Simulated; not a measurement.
# Ba3Mn2N8, PBE: a self-consistent calculation at fixed positions

Program: an electronic-structure code (development build), plane waves with its own PAW datasets. The cell is a known structure type with other elements put in, at an estimated volume. It was generated, and needn't be a real material.

## Input

Lengths are in Å, energies in eV and positions fractional. Keys for the starting density, mixing and convergence are left out.

```yaml
crystal:
  lattice:
    - [5.835964, 0.0, 0.0]
    - [-2.917982, 5.054105, 0.0]
    - [-2.917982, 1.684705, 7.304705]
  atoms:
    - { symbol: Ba, position: [0.0, 0.0, 0.0] }
    - { symbol: Mn, position: [0.40708, 0.59292, 0.22124] }
    - { symbol: Mn, position: [0.59292, 0.40708, 0.77876] }
    - { symbol: Ba, position: [0.20692, 0.79308, 0.62076] }
    - { symbol: Ba, position: [0.79308, 0.20692, 0.37924] }
    - { symbol: "N", position: [0.72713, 0.75812, 0.69614] }
    - { symbol: "N", position: [0.24188, 0.27287, 0.69614] }
    - { symbol: "N", position: [0.72713, 0.27287, 0.69614] }
    - { symbol: "N", position: [0.75812, 0.72713, 0.30386] }
    - { symbol: "N", position: [0.27287, 0.24188, 0.30386] }
    - { symbol: "N", position: [0.27287, 0.72713, 0.30386] }
    - { symbol: "N", position: [0.32914, 0.67086, 0.98742] }
    - { symbol: "N", position: [0.67086, 0.32914, 0.01258] }
kpoints:
  mp_grid: { grid: [4, 4, 3], shift: [0.0, 0.0, 0.0] }
magnetization:
  spin_polarized: false
scf:
  occupations: { method: fermi_dirac, width: 0.0325 }
  lower_state_search: "off"
hamiltonian:
  pseudopotentials: { kind: paw }
  xc: pbe
basis:
  ecutwfc: 420
```

## Result

- Free energy: -28718.1003 eV per cell, -2209.0846 eV per atom (its zero depends on the PAW datasets)
- Energy extrapolated to zero smearing: -28718.0612 eV per cell
- Valence electrons: 100
- k-points at the start of the run: 17
- Spin: not polarised

Electrons near each atom are the smooth valence density's integral over a sphere (radii in Å: Ba 1.40, Mn 1.40, N 1.02). The spheres may overlap, only waves up to 11 Å⁻¹ are summed, and the values aren't ionic charges.

| Atom | Electrons |
|---|---|
| Ba 1 | 7.37 |
| Mn 2 | 16.78 |
| Mn 3 | 16.78 |
| Ba 4 | 7.40 |
| Ba 5 | 7.40 |
| N 6 | 4.69 |
| N 7 | 4.69 |
| N 8 | 4.69 |
| N 9 | 4.69 |
| N 10 | 4.69 |
| N 11 | 4.69 |
| N 12 | 4.68 |
| N 13 | 4.68 |

Long-wave Fourier components of the smooth valence density, as its integral over the cell times exp(-iG·r), in electrons:

| h k l | d, Å | Re | Im |
|---|---|---|---|
| 0 0 1 | 7.305 | 1.28 | 0.00 |
| 0 1 0 | 4.925 | -17.6 | 0.00 |
| 1 0 0 | 4.925 | -17.6 | 0.00 |
| 1 -1 -1 | 4.925 | -17.6 | 0.00 |
| 0 1 1 | 4.589 | 9.43 | 0.00 |
| 1 0 -1 | 4.589 | 9.43 | 0.00 |
| 1 -1 0 | 4.589 | 9.43 | 0.00 |
| 1 -1 -2 | 3.715 | -16.4 | 0.00 |
| 1 0 1 | 3.715 | -16.4 | 0.00 |
| 0 1 -1 | 3.715 | -16.4 | 0.00 |
| 0 0 2 | 3.652 | -26.7 | 0.00 |
| 0 1 2 | 3.311 | 25.5 | 0.00 |
| 1 0 -2 | 3.311 | 25.5 | 0.00 |
| 1 -1 1 | 3.311 | 25.5 | 0.00 |

This state isn't known to be the ground state.
